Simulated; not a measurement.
# Rh12Sr, r2SCAN: a self-consistent calculation at fixed positions

Program: an electronic-structure code (development build), plane waves with its own PAW datasets. The system is an isolated atom, molecule or cluster in a periodic box.

## Input

Lengths are in Å, energies in eV and positions fractional. Keys for the starting density, mixing and convergence are left out.

```yaml
crystal:
  lattice:
    - [14.072833, 0.0, 0.0]
    - [0.0, 14.462648, 0.0]
    - [0.0, 0.0, 13.709279]
  atoms:
    - { symbol: Rh, position: [0.307284557, 0.564440615, 0.529694229] }
    - { symbol: Rh, position: [0.402141125, 0.489964097, 0.670845392] }
    - { symbol: Rh, position: [0.550918056, 0.299002241, 0.460118357] }
    - { symbol: Rh, position: [0.515593063, 0.359519027, 0.633713873] }
    - { symbol: Rh, position: [0.448076565, 0.375914164, 0.315433387] }
    - { symbol: Rh, position: [0.337625889, 0.508375205, 0.357584398] }
    - { symbol: Rh, position: [0.667893454, 0.619287164, 0.561084864] }
    - { symbol: Rh, position: [0.584303944, 0.516974538, 0.684566613] }
    - { symbol: Rh, position: [0.40155975, 0.667983241, 0.40355683] }
    - { symbol: Rh, position: [0.57468926, 0.700997759, 0.419584784] }
    - { symbol: Rh, position: [0.629360873, 0.398501978, 0.341621883] }
    - { symbol: Rh, position: [0.692715443, 0.562513609, 0.386434759] }
    - { symbol: Sr, position: [0.512200758, 0.499398584, 0.482910451] }
kpoints:
  mp_grid: { grid: [1, 1, 1], shift: [0.0, 0.0, 0.0] }
magnetization:
  spin_polarized: false
scf:
  occupations: { method: fermi_dirac, width: 0.0152 }
  lower_state_search: "off"
hamiltonian:
  pseudopotentials: { kind: paw }
  xc: r2scan
basis:
  ecutwfc: 500
```

## Result

- Free energy: -80505.6224 eV per cell, -6192.7402 eV per atom (its zero depends on the PAW datasets)
- Energy extrapolated to zero smearing: -80505.5963 eV per cell
- Valence electrons: 214
- k-points at the start of the run: 1
- Spin: not polarised

Electrons near each atom are the smooth valence density's integral over a sphere (radii in Å: Rh 1.40, Sr 1.40). The spheres may overlap, only waves up to 11 Å⁻¹ are summed, and the values aren't ionic charges.

| Atom | Electrons |
|---|---|
| Rh 1 | 16.03 |
| Rh 2 | 16.05 |
| Rh 3 | 16.07 |
| Rh 4 | 16.07 |
| Rh 5 | 16.01 |
| Rh 6 | 16.07 |
| Rh 7 | 16.05 |
| Rh 8 | 16.05 |
| Rh 9 | 16.04 |
| Rh 10 | 16.02 |
| Rh 11 | 16.10 |
| Rh 12 | 16.02 |
| Sr 13 | 8.24 |

Long-wave Fourier components of the smooth valence density, as its integral over the cell times exp(-iG·r), in electrons:

| h k l | d, Å | Re | Im |
|---|---|---|---|
| 0 1 0 | 14.463 | -156 | 5.82 |
| 1 0 0 | 14.073 | -154 | 11.3 |
| 0 0 1 | 13.709 | -150 | -24.1 |
| 1 1 0 | 10.086 | 108 | 6.27 |
| 1 -1 0 | 10.086 | 107 | -10.4 |
| 0 1 1 | 9.950 | 106 | -4.65 |
| 0 1 -1 | 9.950 | 104 | -23.1 |
| 1 0 1 | 9.820 | 106 | 3.05 |
| 1 0 -1 | 9.820 | 104 | -22.0 |
| 1 1 1 | 8.124 | -72.4 | -3.26 |
| 1 1 -1 | 8.124 | -67.5 | 6.72 |
| 1 -1 1 | 8.124 | -66.8 | 5.07 |
| 1 -1 -1 | 8.124 | -69.8 | -3.30 |
| 0 2 0 | 7.231 | 45.9 | -8.34 |

This state isn't known to be the ground state.
